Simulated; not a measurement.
# Lu4I4O4, r2SCAN: a self-consistent calculation at fixed positions

Program: an electronic-structure code (development build), plane waves with its own PAW datasets. The cell is a slab in vacuum. It was generated, and needn't be a real material.

## Input

Lengths are in Å, energies in eV and positions fractional. Keys for the starting density, mixing and convergence are left out.

```yaml
crystal:
  lattice:
    - [9.205342, 0.0, 0.0]
    - [-0.028179, -3.874349, 0.0]
    - [0.0, 0.0, 17.589122]
  atoms:
    - { symbol: Lu, position: [0.382946, 0.759708, 0.054123] }
    - { symbol: Lu, position: [0.387189, 0.768589, 0.275087] }
    - { symbol: Lu, position: [0.615654, 0.263618, 0.16568] }
    - { symbol: Lu, position: [0.617066, 0.264965, 0.38585] }
    - { symbol: I, position: [0.181794, 0.260694, 0.166622] }
    - { symbol: I, position: [0.181056, 0.248691, 0.386585] }
    - { symbol: I, position: [0.820489, 0.755271, 0.056928] }
    - { symbol: I, position: [0.820485, 0.760424, 0.275723] }
    - { symbol: O, position: [0.501307, 0.253583, 0.056865] }
    - { symbol: O, position: [0.500642, 0.260609, 0.277582] }
    - { symbol: O, position: [0.499623, 0.74624, 0.165487] }
    - { symbol: O, position: [0.50488, 0.757977, 0.386687] }
kpoints:
  mp_grid: { grid: [2, 5, 1], shift: [0.0, 0.5, 0.0] }
magnetization:
  spin_polarized: false
scf:
  occupations: { method: fermi_dirac }
  lower_state_search: "off"
hamiltonian:
  pseudopotentials: { kind: paw }
  xc: r2scan
basis:
  ecutwfc: 500
```

## Result

- Free energy: -91380.3019 eV per cell, -7615.0252 eV per atom (its zero depends on the PAW datasets)
- Energy extrapolated to zero smearing: -91380.2982 eV per cell
- Valence electrons: 192
- k-points at the start of the run: 6
- Spin: not polarised

Electrons near each atom are the smooth valence density's integral over a sphere (radii in Å: Lu 1.40, I 1.40, O 0.95). The spheres may overlap, only waves up to 11 Å⁻¹ are summed, and the values aren't ionic charges.

| Atom | Electrons |
|---|---|
| Lu 1 | 22.81 |
| Lu 2 | 22.97 |
| Lu 3 | 22.97 |
| Lu 4 | 22.87 |
| I 5 | 15.11 |
| I 6 | 15.11 |
| I 7 | 15.12 |
| I 8 | 15.12 |
| O 9 | 5.70 |
| O 10 | 5.81 |
| O 11 | 5.81 |
| O 12 | 5.71 |

Long-wave Fourier components of the smooth valence density, as the integral over the cell of the density times exp(-iG·r), in electrons:

| h k l | d, Å | Re | Im |
|---|---|---|---|
| 0 0 1 | 17.589 | 25.0 | -135 |
| 1 0 0 | 9.205 | -66.9 | 0.41 |
| 0 0 2 | 8.795 | -24.2 | -9.32 |
| 1 0 1 | 8.156 | -8.06 | 46.4 |
| 1 0 -1 | 8.156 | -9.52 | -48.3 |
| 1 0 2 | 6.359 | 8.28 | 2.45 |
| 1 0 -2 | 6.359 | 9.67 | -3.96 |
| 0 0 3 | 5.863 | 21.7 | -35.6 |
| 1 0 3 | 4.945 | -6.68 | 10.7 |
| 1 0 -3 | 4.945 | -9.62 | -14.1 |
| 2 0 0 | 4.603 | -2.53 | -0.15 |
| 2 0 1 | 4.453 | -6.36 | 33.2 |
| 2 0 -1 | 4.453 | 5.53 | 30.2 |
| 0 0 4 | 4.397 | -19.8 | -17.8 |

This state isn't known to be the ground state.
